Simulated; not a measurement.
# IrCd2Na3O6, PBE: a self-consistent calculation at fixed positions

Program: an electronic-structure code (development build), plane waves with its own PAW datasets. The cell is strained, with displaced atoms. It was generated, and needn't be a real material.

## Input

Lengths are in Å, energies in eV and positions fractional. Keys for the starting density, mixing and convergence are left out.

```yaml
crystal:
  lattice:
    - [2.792846, 4.966807, -0.010345]
    - [2.896785, -5.026974, 0.087141]
    - [1.877698, 0.032665, -5.546038]
  atoms:
    - { symbol: Ir, position: [0.998908, 0.967422, 0.038752] }
    - { symbol: Cd, position: [0.665765, 0.291013, 0.000518] }
    - { symbol: Cd, position: [0.330307, 0.672858, 0.051471] }
    - { symbol: Na, position: [0.508505, 0.500316, 0.488765] }
    - { symbol: Na, position: [0.848286, 0.178801, 0.488827] }
    - { symbol: Na, position: [0.140897, 0.806802, 0.49701] }
    - { symbol: O, position: [0.580508, 0.850835, 0.239207] }
    - { symbol: O, position: [0.091697, 0.392498, 0.767974] }
    - { symbol: O, position: [0.43908, 0.127356, 0.775647] }
    - { symbol: O, position: [0.918271, 0.674052, 0.193561] }
    - { symbol: O, position: [0.767729, 0.788488, 0.794685] }
    - { symbol: O, position: [0.226629, 0.238045, 0.178614] }
kpoints:
  mp_grid: { grid: [4, 4, 3], shift: [0.0, 0.5, 0.0] }
magnetization:
  spin_polarized: false
scf:
  occupations: { method: fermi_dirac }
  lower_state_search: "off"
hamiltonian:
  pseudopotentials: { kind: paw }
  xc: pbe
basis:
  ecutwfc: 420
```

## Result

- Free energy: -36302.1186 eV per cell, -3025.1766 eV per atom (its zero depends on the PAW datasets)
- Energy extrapolated to zero smearing: -36302.0559 eV per cell
- Valence electrons: 120
- k-points at the start of the run: 24
- Spin: not polarised

Electrons near each atom are the smooth valence density's integral over a sphere (radii in Å: Ir 1.40, Cd 1.40, Na 1.40, O 0.95). The spheres may overlap, only waves up to 11 Å⁻¹ are summed, and the values aren't ionic charges.

| Atom | Electrons |
|---|---|
| Ir 1 | 17.04 |
| Cd 2 | 18.87 |
| Cd 3 | 19.02 |
| Na 4 | 8.53 |
| Na 5 | 8.35 |
| Na 6 | 8.33 |
| O 7 | 5.69 |
| O 8 | 5.51 |
| O 9 | 5.58 |
| O 10 | 6.05 |
| O 11 | 5.54 |
| O 12 | 5.71 |

Long-wave Fourier components of the smooth valence density, as its integral over the cell times exp(-iG·r), in electrons:

| h k l | d, Å | Re | Im |
|---|---|---|---|
| 0 0 1 | 5.570 | 31.6 | -9.30 |
| 1 -1 0 | 4.995 | -1.28 | 0.61 |
| 0 1 0 | 4.811 | 1.31 | 3.36 |
| 1 0 0 | 4.708 | -0.83 | 0.92 |
| 0 1 1 | 4.238 | 13.1 | -0.67 |
| 1 0 1 | 4.217 | -7.38 | -0.99 |
| 1 -1 1 | 3.754 | -1.04 | -4.95 |
| 1 -1 -1 | 3.684 | -8.36 | 1.01 |
| 0 1 -1 | 3.241 | -7.91 | 0.61 |
| 1 0 -1 | 3.187 | -0.23 | -0.08 |
| 1 -2 0 | 2.870 | 14.4 | -10.8 |
| 2 -1 0 | 2.804 | 17.4 | -2.63 |
| 1 1 1 | 2.796 | 5.89 | -2.90 |
| 0 0 2 | 2.785 | 28.1 | -12.2 |

This state isn't known to be the ground state.
